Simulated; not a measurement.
# CeLiCs2Br6, PBE +U: a self-consistent calculation at fixed positions

Program: an electronic-structure code (development build), plane waves with its own PAW datasets. The cell is a known structure type with other elements put in, at an estimated volume. It was generated, and needn't be a real material.

## Input

Lengths are in Å, energies in eV and positions fractional. Keys for the starting density, mixing and convergence are left out.

```yaml
crystal:
  lattice:
    - [0.0, 5.53201178, 5.53201178]
    - [5.53201178, 0.0, 5.53201178]
    - [5.53201178, 5.53201178, 0.0]
  atoms:
    - { symbol: Ce, position: [0.0, 0.0, 0.0], spin: 1.0 }
    - { symbol: Li, position: [0.5, 0.5, 0.5] }
    - { symbol: Cs, position: [0.25, 0.25, 0.25] }
    - { symbol: Cs, position: [0.75, 0.75, 0.75] }
    - { symbol: Br, position: [0.736803545, 0.263196455, 0.263196455] }
    - { symbol: Br, position: [0.263196455, 0.736803545, 0.736803545] }
    - { symbol: Br, position: [0.263196455, 0.736803545, 0.263196455] }
    - { symbol: Br, position: [0.736803545, 0.263196455, 0.736803545] }
    - { symbol: Br, position: [0.263196455, 0.263196455, 0.736803545] }
    - { symbol: Br, position: [0.736803545, 0.736803545, 0.263196455] }
kpoints:
  mp_grid: { grid: [3, 3, 3], shift: [0.0, 0.0, 0.0] }
magnetization:
  spin_polarized: true
scf:
  occupations: { method: fermi_dirac }
hamiltonian:
  pseudopotentials: { kind: paw }
  xc: pbe
  hubbard:
    projectors: all-electron-ortho-atomic
    sites: [{ species: Ce, l: f, u_eff: 5.17 }]
basis:
  ecutwfc: 420
```

## Result

- Free energy: -34838.3978 eV per cell, -3483.8398 eV per atom (its zero depends on the PAW datasets)
- Energy extrapolated to zero smearing: -34838.3978 eV per cell
- Valence electrons: 75
- k-points at the start of the run: 4
- Spin: collinear
- Total spin moment of the cell: about 1.0 μB

Electrons near each atom are the smooth valence density's integral over a sphere (radii in Å: Ce 1.40, Li 1.40, Cs 1.40, Br 1.40). The spheres may overlap, only waves up to 11 Å⁻¹ are summed, and the values aren't ionic charges. The spin moments are the program's own, from other spheres that don't overlap.

| Atom | Electrons | Spin moment, μB |
|---|---|---|
| Ce 1 | 9.22 | 0.98 |
| Li 2 | 2.72 | 0.00 |
| Cs 3 | 6.68 | 0.00 |
| Cs 4 | 6.68 | 0.00 |
| Br 5 | 6.12 | 0.00 |
| Br 6 | 6.12 | 0.00 |
| Br 7 | 6.12 | 0.00 |
| Br 8 | 6.12 | 0.00 |
| Br 9 | 6.12 | 0.00 |
| Br 10 | 6.12 | 0.00 |

Eigenvalues of the Hubbard occupation matrices (spin up; spin down):

- Ce 1 4f: 0.01 0.01 0.01 0.02 0.02 0.02 1.00; 0.00 0.01 0.01 0.01 0.01 0.01 0.01

Long-wave Fourier components of the smooth valence density, as its integral over the cell times exp(-iG·r), in electrons:

| h k l | d, Å | Re | Im |
|---|---|---|---|
| 0 0 1 | 6.388 | 3.84 | 0.00 |
| 0 1 0 | 6.388 | 3.84 | 0.00 |
| 1 0 0 | 6.388 | 3.84 | 0.00 |
| 1 1 1 | 6.388 | 3.84 | 0.00 |
| 0 1 1 | 5.532 | 9.61 | 0.00 |
| 1 0 1 | 5.532 | 9.61 | 0.00 |
| 1 1 0 | 5.532 | 9.61 | 0.00 |
| 0 1 -1 | 3.912 | 9.29 | 0.00 |
| 1 0 -1 | 3.912 | 9.29 | 0.00 |
| 1 1 2 | 3.912 | 9.29 | 0.00 |
| 1 -1 0 | 3.912 | 9.29 | 0.00 |
| 1 2 1 | 3.912 | 9.29 | 0.00 |
| 2 1 1 | 3.912 | 9.29 | 0.00 |
| 0 1 2 | 3.336 | 3.99 | 0.00 |

This state isn't known to be the ground state. An open f shell has many self-consistent states, and a run often ends in a higher one.
